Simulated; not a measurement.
# NAuCa3, r2SCAN: a self-consistent calculation at fixed positions

Program: an electronic-structure code (development build), plane waves with its own PAW datasets. The cell is strained, with displaced atoms. It was generated, and needn't be a real material.

## Input

Lengths are in Å, energies in eV and positions fractional. Keys for the starting density, mixing and convergence are left out.

```yaml
crystal:
  lattice:
    - [4.72669, 0.00213, -0.027607]
    - [0.00213, 4.715632, -0.011155]
    - [-0.027607, -0.011155, 4.687627]
  atoms:
    - { symbol: "N", position: [0.509569, 0.526899, 0.499498] }
    - { symbol: Au, position: [0.012863, 0.998624, 0.993718] }
    - { symbol: Ca, position: [0.006097, 0.48942, 0.488214] }
    - { symbol: Ca, position: [0.518591, 0.989142, 0.476906] }
    - { symbol: Ca, position: [0.511697, 0.499416, 0.005226] }
kpoints:
  mp_grid: { grid: [4, 4, 4], shift: [0.0, 0.5, 0.5] }
magnetization:
  spin_polarized: false
scf:
  occupations: { method: fermi_dirac, width: 0.0822 }
  lower_state_search: "off"
hamiltonian:
  pseudopotentials: { kind: paw }
  xc: r2scan
basis:
  ecutwfc: 500
```

## Result

- Free energy: -19017.3862 eV per cell, -3803.4772 eV per atom (its zero depends on the PAW datasets)
- Energy extrapolated to zero smearing: -19017.3537 eV per cell
- Valence electrons: 54
- k-points at the start of the run: 32
- Spin: not polarised

Electrons near each atom are the smooth valence density's integral over a sphere (radii in Å: N 1.02, Au 1.40, Ca 1.40). The spheres may overlap, only waves up to 11 Å⁻¹ are summed, and the values aren't ionic charges.

| Atom | Electrons |
|---|---|
| N 1 | 4.89 |
| Au 2 | 17.83 |
| Ca 3 | 8.59 |
| Ca 4 | 8.65 |
| Ca 5 | 8.61 |

Long-wave Fourier components of the smooth valence density, as the integral over the cell of the density times exp(-iG·r), in electrons:

| h k l | d, Å | Re | Im |
|---|---|---|---|
| 1 0 0 | 4.726 | 3.50 | 0.16 |
| 0 1 0 | 4.716 | 3.48 | 0.91 |
| 0 0 1 | 4.687 | 3.49 | -1.29 |
| 1 0 -1 | 3.348 | 10.4 | -2.43 |
| 1 1 0 | 3.340 | 10.5 | -2.13 |
| 1 -1 0 | 3.337 | 10.7 | 0.59 |
| 0 1 -1 | 3.332 | 10.6 | -0.87 |
| 0 1 1 | 3.317 | 10.6 | -0.32 |
| 1 0 1 | 3.309 | 10.6 | -0.16 |
| 1 1 -1 | 2.735 | 22.9 | -1.85 |
| 1 -1 -1 | 2.725 | 22.4 | -4.52 |
| 1 -1 1 | 2.712 | 22.7 | -1.82 |
| 1 1 1 | 2.705 | 22.7 | 0.86 |
| 2 0 0 | 2.363 | 24.9 | -3.84 |

This state isn't known to be the ground state.
